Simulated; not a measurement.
# Hg4P6Br2, PBE: a self-consistent calculation at fixed positions

Program: an electronic-structure code (development build), plane waves with its own PAW datasets. The cell is a known structure type with other elements put in, at an estimated volume. It was generated, and needn't be a real material.

## Input

Lengths are in Å, energies in eV and positions fractional. Keys for the starting density, mixing and convergence are left out.

```yaml
crystal:
  lattice:
    - [4.09648, 4.609238, 0.0]
    - [4.09648, -4.609238, 0.0]
    - [1.36644, 0.0, -7.519012]
  atoms:
    - { symbol: Hg, position: [0.147, 0.853, 0.0] }
    - { symbol: Hg, position: [0.853, 0.147, 0.5] }
    - { symbol: Hg, position: [0.651, 0.357, 0.92] }
    - { symbol: Hg, position: [0.357, 0.651, 0.42] }
    - { symbol: P, position: [0.168, 0.092, 0.685] }
    - { symbol: P, position: [0.092, 0.168, 0.185] }
    - { symbol: P, position: [0.042, 0.458, 0.995] }
    - { symbol: P, position: [0.458, 0.042, 0.495] }
    - { symbol: P, position: [0.418, 0.338, 0.21] }
    - { symbol: P, position: [0.338, 0.418, 0.71] }
    - { symbol: Br, position: [0.623, 0.875, 0.93] }
    - { symbol: Br, position: [0.875, 0.623, 0.43] }
kpoints:
  mp_grid: { grid: [3, 3, 3], shift: [0.5, 0.5, 0.5] }
magnetization:
  spin_polarized: false
scf:
  occupations: { method: fermi_dirac }
  lower_state_search: "off"
hamiltonian:
  pseudopotentials: { kind: paw }
  xc: pbe
basis:
  ecutwfc: 420
```

## Result

- Free energy: -65354.0954 eV per cell, -5446.1746 eV per atom (its zero depends on the PAW datasets)
- Energy extrapolated to zero smearing: -65354.0910 eV per cell
- Valence electrons: 124
- k-points at the start of the run: 10
- Spin: not polarised

Electrons near each atom are the smooth valence density's integral over a sphere (radii in Å: Hg 1.40, P 1.39, Br 1.40). The spheres may overlap, only waves up to 11 Å⁻¹ are summed, and the values aren't ionic charges.

| Atom | Electrons |
|---|---|
| Hg 1 | 18.61 |
| Hg 2 | 18.61 |
| Hg 3 | 18.60 |
| Hg 4 | 18.60 |
| P 5 | 4.67 |
| P 6 | 4.67 |
| P 7 | 4.49 |
| P 8 | 4.49 |
| P 9 | 4.47 |
| P 10 | 4.47 |
| Br 11 | 6.03 |
| Br 12 | 6.03 |

Long-wave Fourier components of the smooth valence density, as the integral over the cell of the density times exp(-iG·r), in electrons:

| h k l | d, Å | Re | Im |
|---|---|---|---|
| 0 1 0 | 6.068 | -0.33 | -4.07 |
| 1 0 0 | 6.068 | -0.33 | -4.07 |
| 0 1 1 | 5.067 | 9.87 | 5.11 |
| 1 0 1 | 5.067 | -9.87 | -5.11 |
| 1 -1 0 | 4.609 | -11.9 | 0.00 |
| 0 1 -1 | 4.439 | -10.7 | 0.18 |
| 1 0 -1 | 4.439 | 10.7 | -0.18 |
| 1 1 0 | 4.030 | 46.1 | -1.61 |
| 1 -1 1 | 3.930 | 9.94 | -43.3 |
| 1 -1 -1 | 3.930 | -9.94 | -43.3 |
| 0 0 2 | 3.760 | 46.9 | 24.9 |
| 0 1 2 | 3.408 | 0.63 | -7.70 |
| 1 0 2 | 3.408 | 0.63 | -7.70 |
| 0 2 0 | 3.034 | -10.7 | 0.30 |

This state isn't known to be the ground state.
